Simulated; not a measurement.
# PbO6Li8, BLYP: a self-consistent calculation at fixed positions

Program: an electronic-structure code (development build), plane waves with its own PAW datasets. The cell is strained, with displaced atoms. It was generated, and needn't be a real material.

## Input

Lengths are in Å, energies in eV and positions fractional. Keys for the starting density, mixing and convergence are left out.

```yaml
crystal:
  lattice:
    - [5.525592, -0.004109, 0.004679]
    - [-2.766355, 4.883738, 0.00238]
    - [0.00677, -3.24933, 5.202369]
  atoms:
    - { symbol: Pb, position: [0.994287, 0.999496, 0.004984] }
    - { symbol: O, position: [0.368839, 0.130954, 0.244021] }
    - { symbol: O, position: [0.134258, 0.500569, 0.25326] }
    - { symbol: O, position: [0.772582, 0.867484, 0.25576] }
    - { symbol: O, position: [0.61548, 0.881802, 0.777769] }
    - { symbol: O, position: [0.855294, 0.451441, 0.743466] }
    - { symbol: O, position: [0.227945, 0.14512, 0.765295] }
    - { symbol: Li, position: [0.350903, 0.696417, 0.062589] }
    - { symbol: Li, position: [0.630402, 0.273992, 0.944519] }
    - { symbol: Li, position: [0.500007, 0.600238, 0.363718] }
    - { symbol: Li, position: [0.770968, 0.241079, 0.364661] }
    - { symbol: Li, position: [0.082146, 0.898747, 0.374206] }
    - { symbol: Li, position: [0.514591, 0.423234, 0.647397] }
    - { symbol: Li, position: [0.221737, 0.719577, 0.614458] }
    - { symbol: Li, position: [0.884066, 0.1264, 0.647676] }
kpoints:
  mp_grid: { grid: [4, 4, 4], shift: [0.0, 0.0, 0.5] }
magnetization:
  spin_polarized: false
scf:
  occupations: { method: fermi_dirac }
  lower_state_search: "off"
hamiltonian:
  pseudopotentials: { kind: paw }
  xc: blyp
basis:
  ecutwfc: 420
```

## Result

- Free energy: -17002.0218 eV per cell, -1133.4681 eV per atom (its zero depends on the PAW datasets)
- Energy extrapolated to zero smearing: -17002.0218 eV per cell
- Valence electrons: 74
- k-points at the start of the run: 32
- Spin: not polarised

Electrons near each atom are the smooth valence density's integral over a sphere (radii in Å: Pb 1.40, O 0.95, Li 1.40). The spheres may overlap, only waves up to 11 Å⁻¹ are summed, and the values aren't ionic charges.

| Atom | Electrons |
|---|---|
| Pb 1 | 12.32 |
| O 2 | 5.70 |
| O 3 | 5.72 |
| O 4 | 5.76 |
| O 5 | 5.72 |
| O 6 | 5.69 |
| O 7 | 5.70 |
| Li 8 | 3.14 |
| Li 9 | 3.38 |
| Li 10 | 3.84 |
| Li 11 | 3.71 |
| Li 12 | 4.09 |
| Li 13 | 3.65 |
| Li 14 | 3.59 |
| Li 15 | 4.37 |

Long-wave Fourier components of the smooth valence density, as its integral over the cell times exp(-iG·r), in electrons:

| h k l | d, Å | Re | Im |
|---|---|---|---|
| 0 0 1 | 5.205 | 6.93 | -0.43 |
| 0 1 -1 | 4.657 | 6.00 | 0.14 |
| 1 -1 0 | 4.598 | 8.66 | 2.50 |
| 1 0 0 | 4.596 | 7.86 | 0.66 |
| 0 1 0 | 4.143 | 11.8 | -2.28 |
| 1 -1 1 | 4.097 | 10.2 | -1.70 |
| 1 0 -1 | 4.088 | 11.2 | 0.84 |
| 0 1 -2 | 3.046 | 3.03 | 0.30 |
| 1 0 1 | 3.034 | -0.40 | -0.98 |
| 1 -1 -1 | 3.031 | 3.72 | 2.16 |
| 1 -2 1 | 2.806 | -7.88 | 0.36 |
| 1 1 -1 | 2.802 | -9.77 | -0.76 |
| 2 -1 0 | 2.763 | -3.88 | -0.67 |
| 0 1 1 | 2.633 | 10.8 | -0.79 |

This state isn't known to be the ground state.
